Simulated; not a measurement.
# PtTl2, PBE: a self-consistent calculation at fixed positions

Program: an electronic-structure code (development build), plane waves with its own PAW datasets. The cell is a known structure type with other elements put in, then strained and with its atoms displaced. It was generated, and needn't be a real material.

## Input

Lengths are in Å, energies in eV and positions fractional. Keys for the starting density, mixing and convergence are left out.

```yaml
crystal:
  lattice:
    - [0.056436, 3.75452, -0.029373]
    - [3.61788, 0.056436, -0.0068]
    - [1.848727, 1.955446, -6.08113]
  atoms:
    - { symbol: Pt, position: [0.993442, 0.015683, 0.990905] }
    - { symbol: Tl, position: [0.306259, 0.350868, 0.353257] }
    - { symbol: Tl, position: [0.709386, 0.662835, 0.658158] }
kpoints:
  mp_grid: { grid: [5, 5, 3], shift: [0.5, 0.5, 0.0] }
magnetization:
  spin_polarized: false
scf:
  occupations: { method: fermi_dirac }
  lower_state_search: "off"
hamiltonian:
  pseudopotentials: { kind: paw }
  xc: pbe
basis:
  ecutwfc: 420
```

## Result

- Free energy: -35410.0445 eV per cell, -11803.3482 eV per atom (its zero depends on the PAW datasets)
- Energy extrapolated to zero smearing: -35410.0159 eV per cell
- Valence electrons: 44
- k-points at the start of the run: 38
- Spin: not polarised

Electrons near each atom are the smooth valence density's integral over a sphere (radii in Å: Pt 1.40, Tl 1.40). The spheres may overlap, only waves up to 11 Å⁻¹ are summed, and the values aren't ionic charges.

| Atom | Electrons |
|---|---|
| Pt 1 | 16.59 |
| Tl 2 | 11.21 |
| Tl 3 | 11.22 |

Long-wave Fourier components of the smooth valence density, as its integral over the cell times exp(-iG·r), in electrons:

| h k l | d, Å | Re | Im |
|---|---|---|---|
| 0 0 1 | 6.062 | 3.36 | 1.36 |
| 1 0 1 | 3.601 | 2.63 | 2.08 |
| 1 0 0 | 3.569 | 7.65 | 0.76 |
| 0 1 1 | 3.469 | 6.59 | -0.06 |
| 0 1 0 | 3.462 | 3.40 | -0.83 |
| 0 0 2 | 3.031 | 6.28 | 1.59 |
| 1 0 2 | 2.772 | 22.4 | 0.06 |
| 1 0 -1 | 2.728 | 21.6 | -0.33 |
| 0 1 2 | 2.700 | 21.5 | -1.18 |
| 0 1 -1 | 2.691 | 21.7 | -1.61 |
| 1 1 1 | 2.645 | 21.3 | -1.51 |
| 1 -1 0 | 2.565 | 20.1 | 1.23 |
| 1 1 2 | 2.437 | 3.06 | 1.41 |
| 1 1 0 | 2.412 | 1.92 | 0.12 |

This state isn't known to be the ground state.
